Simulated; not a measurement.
# WC, a composed functional: a self-consistent calculation at fixed positions

Program: an electronic-structure code (development build), plane waves with its own PAW datasets. The cell matches entry 2102268 of the Crystallography Open Database, at 0.987 times its volume per atom.

## Input

Lengths are in Å, energies in eV and positions fractional. Keys for the starting density, mixing and convergence are left out.

```yaml
crystal:
  lattice:
    - [2.88709889, 0.0, 0.0]
    - [-1.44354945, 2.50030352, 0.0]
    - [0.0, 0.0, 2.81948464]
  atoms:
    - { symbol: W, position: [0.0, 0.0, 0.0] }
    - { symbol: C, position: [0.66667, 0.33333, 0.5] }
kpoints:
  mp_grid: { grid: [7, 7, 6], shift: [0.0, 0.0, 0.5] }
magnetization:
  spin_polarized: false
scf:
  occupations: { method: fermi_dirac, width: 0.0446 }
  lower_state_search: "off"
hamiltonian:
  pseudopotentials: { kind: paw }
  xc: { exchange: r2scan, correlation: pbesol }
basis:
  ecutwfc: 500
```

## Result

- Free energy: -10662.7308 eV per cell, -5331.3654 eV per atom (its zero depends on the PAW datasets)
- Energy extrapolated to zero smearing: -10662.7303 eV per cell
- Valence electrons: 18
- k-points at the start of the run: 24
- Spin: not polarised

Electrons near each atom are the smooth valence density's integral over a sphere (radii in Å: W 1.40, C 1.06). The spheres may overlap, only waves up to 11 Å⁻¹ are summed, and the values aren't ionic charges.

| Atom | Electrons |
|---|---|
| W 1 | 13.04 |
| C 2 | 4.19 |

Long-wave Fourier components of the smooth valence density, as its integral over the cell times exp(-iG·r), in electrons:

| h k l | d, Å | Re | Im |
|---|---|---|---|
| 0 0 1 | 2.820 | 4.57 | 0.00 |
| 0 1 0 | 2.500 | 4.81 | -1.63 |
| 1 0 0 | 2.500 | 4.81 | 1.63 |
| 1 -1 0 | 2.500 | 4.81 | -1.63 |
| 0 1 1 | 1.871 | 3.87 | 0.94 |
| 0 1 -1 | 1.871 | 3.87 | 0.94 |
| 1 0 1 | 1.871 | 3.87 | -0.94 |
| 1 0 -1 | 1.871 | 3.87 | -0.94 |
| 1 -1 1 | 1.871 | 3.87 | 0.94 |
| 1 -1 -1 | 1.871 | 3.87 | 0.94 |
| 1 1 0 | 1.444 | 2.01 | 0.00 |
| 1 -2 0 | 1.444 | 2.01 | 0.00 |
| 2 -1 0 | 1.444 | 2.01 | 0.00 |
| 0 0 2 | 1.410 | 1.81 | 0.00 |

This state isn't known to be the ground state.
